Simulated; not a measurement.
# Sn2H8, r2SCAN: a self-consistent calculation at fixed positions

Program: an electronic-structure code (development build), plane waves with its own PAW datasets. The cell is strained, with displaced atoms. It was generated, and needn't be a real material.

## Input

Lengths are in Å, energies in eV and positions fractional. Keys for the starting density, mixing and convergence are left out.

```yaml
crystal:
  lattice:
    - [-0.028482, 4.639501, -0.150533]
    - [4.368984, -2.347542, -0.064461]
    - [0.075926, 2.573537, -7.452344]
  atoms:
    - { symbol: Sn, position: [0.920345, 0.715265, 0.75636] }
    - { symbol: Sn, position: [0.119321, 0.283666, 0.234318] }
    - { symbol: H, position: [0.956508, 0.429412, 0.821897] }
    - { symbol: H, position: [0.35435, 0.046338, 0.670727] }
    - { symbol: H, position: [0.983698, 0.552246, 0.19705] }
    - { symbol: H, position: [0.69514, 0.899307, 0.317568] }
    - { symbol: H, position: [0.774706, 0.663997, 0.569581] }
    - { symbol: H, position: [0.610987, 0.826127, 0.955852] }
    - { symbol: H, position: [0.249309, 0.341933, 0.416662] }
    - { symbol: H, position: [0.33019, 0.152855, 0.044676] }
kpoints:
  mp_grid: { grid: [5, 4, 3], shift: [0.0, 0.0, 0.5] }
magnetization:
  spin_polarized: false
scf:
  occupations: { method: cold, width: 0.0335 }
  lower_state_search: "off"
hamiltonian:
  pseudopotentials: { kind: paw }
  xc: r2scan
basis:
  ecutwfc: 500
```

## Result

- Free energy: -12201.3364 eV per cell, -1220.1336 eV per atom (its zero depends on the PAW datasets)
- Energy extrapolated to zero smearing: -12201.3364 eV per cell
- Valence electrons: 36
- k-points at the start of the run: 31
- Spin: not polarised

Electrons near each atom are the smooth valence density's integral over a sphere (radii in Å: Sn 1.40, H 0.66). The spheres may overlap, only waves up to 11 Å⁻¹ are summed, and the values aren't ionic charges.

| Atom | Electrons |
|---|---|
| Sn 1 | 12.40 |
| Sn 2 | 12.42 |
| H 3 | 0.67 |
| H 4 | 0.61 |
| H 5 | 0.61 |
| H 6 | 0.60 |
| H 7 | 0.63 |
| H 8 | 0.58 |
| H 9 | 0.66 |
| H 10 | 0.66 |

Long-wave Fourier components of the smooth valence density, as the integral over the cell of the density times exp(-iG·r), in electrons:

| h k l | d, Å | Re | Im |
|---|---|---|---|
| 0 0 1 | 7.358 | 1.71 | -0.12 |
| 0 1 0 | 4.352 | -4.41 | 0.25 |
| 1 -1 1 | 4.002 | 18.5 | -2.30 |
| 1 0 1 | 4.001 | -10.5 | 0.62 |
| 1 -1 0 | 3.922 | 8.03 | -1.16 |
| 1 0 0 | 3.840 | 15.6 | -1.68 |
| 0 1 1 | 3.822 | -18.7 | -0.65 |
| 0 0 2 | 3.679 | -18.6 | -0.92 |
| 0 1 -1 | 3.675 | 18.3 | -0.76 |
| 1 0 2 | 3.260 | -17.2 | 0.73 |
| 1 -1 2 | 3.213 | -5.38 | 0.53 |
| 1 -1 -1 | 3.094 | -16.5 | 2.98 |
| 1 0 -1 | 3.014 | 10.1 | -1.42 |
| 0 1 2 | 2.874 | 1.72 | -0.30 |

This state isn't known to be the ground state.
